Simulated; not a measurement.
# B4Te4Ir4, PBE: a self-consistent calculation at fixed positions

Program: an electronic-structure code (development build), plane waves with its own PAW datasets. The cell is a known structure type with other elements put in, at an estimated volume. It was generated, and needn't be a real material.

## Input

Lengths are in Å, energies in eV and positions fractional. Keys for the starting density, mixing and convergence are left out.

```yaml
crystal:
  lattice:
    - [0.0, 5.102955, 3.852088]
    - [0.0, -5.102955, 3.852088]
    - [5.894201, 0.0, -3.852088]
  atoms:
    - { symbol: B, position: [0.698, 0.314, 0.966] }
    - { symbol: B, position: [0.348, 0.732, 0.034] }
    - { symbol: B, position: [0.482, 0.598, 0.534] }
    - { symbol: B, position: [0.064, 0.948, 0.466] }
    - { symbol: Te, position: [0.8667, 0.53984, 0.73014] }
    - { symbol: Te, position: [0.8097, 0.13656, 0.26986] }
    - { symbol: Te, position: [0.88656, 0.0597, 0.76986] }
    - { symbol: Te, position: [0.28984, 0.1167, 0.23014] }
    - { symbol: Ir, position: [0.64864, 0.6168, 0.26544] }
    - { symbol: Ir, position: [0.35136, 0.3832, 0.73456] }
    - { symbol: Ir, position: [0.1332, 0.60136, 0.23456] }
    - { symbol: Ir, position: [0.3668, 0.89864, 0.76544] }
kpoints:
  mp_grid: { grid: [4, 4, 3], shift: [0.0, 0.0, 0.0] }
magnetization:
  spin_polarized: false
scf:
  occupations: { method: fermi_dirac }
  lower_state_search: "off"
hamiltonian:
  pseudopotentials: { kind: paw }
  xc: pbe
basis:
  ecutwfc: 420
```

## Result

- Free energy: -76273.5133 eV per cell, -6356.1261 eV per atom (its zero depends on the PAW datasets)
- Energy extrapolated to zero smearing: -76273.3689 eV per cell
- Valence electrons: 144
- k-points at the start of the run: 17
- Spin: not polarised

Electrons near each atom are the smooth valence density's integral over a sphere (radii in Å: B 1.15, Te 1.40, Ir 1.40). The spheres may overlap, only waves up to 11 Å⁻¹ are summed, and the values aren't ionic charges.

| Atom | Electrons |
|---|---|
| B 1 | 2.37 |
| B 2 | 2.37 |
| B 3 | 2.37 |
| B 4 | 2.37 |
| Te 5 | 13.91 |
| Te 6 | 13.91 |
| Te 7 | 13.91 |
| Te 8 | 13.91 |
| Ir 9 | 15.59 |
| Ir 10 | 15.59 |
| Ir 11 | 15.59 |
| Ir 12 | 15.59 |

Long-wave Fourier components of the smooth valence density, as its integral over the cell times exp(-iG·r), in electrons:

| h k l | d, Å | Re | Im |
|---|---|---|---|
| 1 0 0 | 5.452 | 1.14 | -4.15 |
| 0 1 0 | 5.452 | -4.15 | -1.14 |
| 0 1 -1 | 5.452 | 1.14 | -4.14 |
| 1 0 -1 | 5.452 | -4.14 | -1.14 |
| 1 -1 1 | 3.858 | -7.13 | 0.00 |
| 1 -1 -1 | 3.858 | -7.13 | 0.00 |
| 0 1 1 | 3.311 | 5.06 | 1.78 |
| 0 1 -2 | 3.311 | 1.77 | -5.06 |
| 1 0 1 | 3.311 | 1.78 | -5.06 |
| 1 0 -2 | 3.311 | 5.06 | 1.77 |
| 1 1 0 | 3.224 | 3.41 | -5.94 |
| 1 1 -2 | 3.224 | 3.41 | -5.94 |
| 0 2 -1 | 3.075 | 43.9 | -14.7 |
| 2 0 -1 | 3.075 | 43.9 | -14.7 |

This state isn't known to be the ground state.
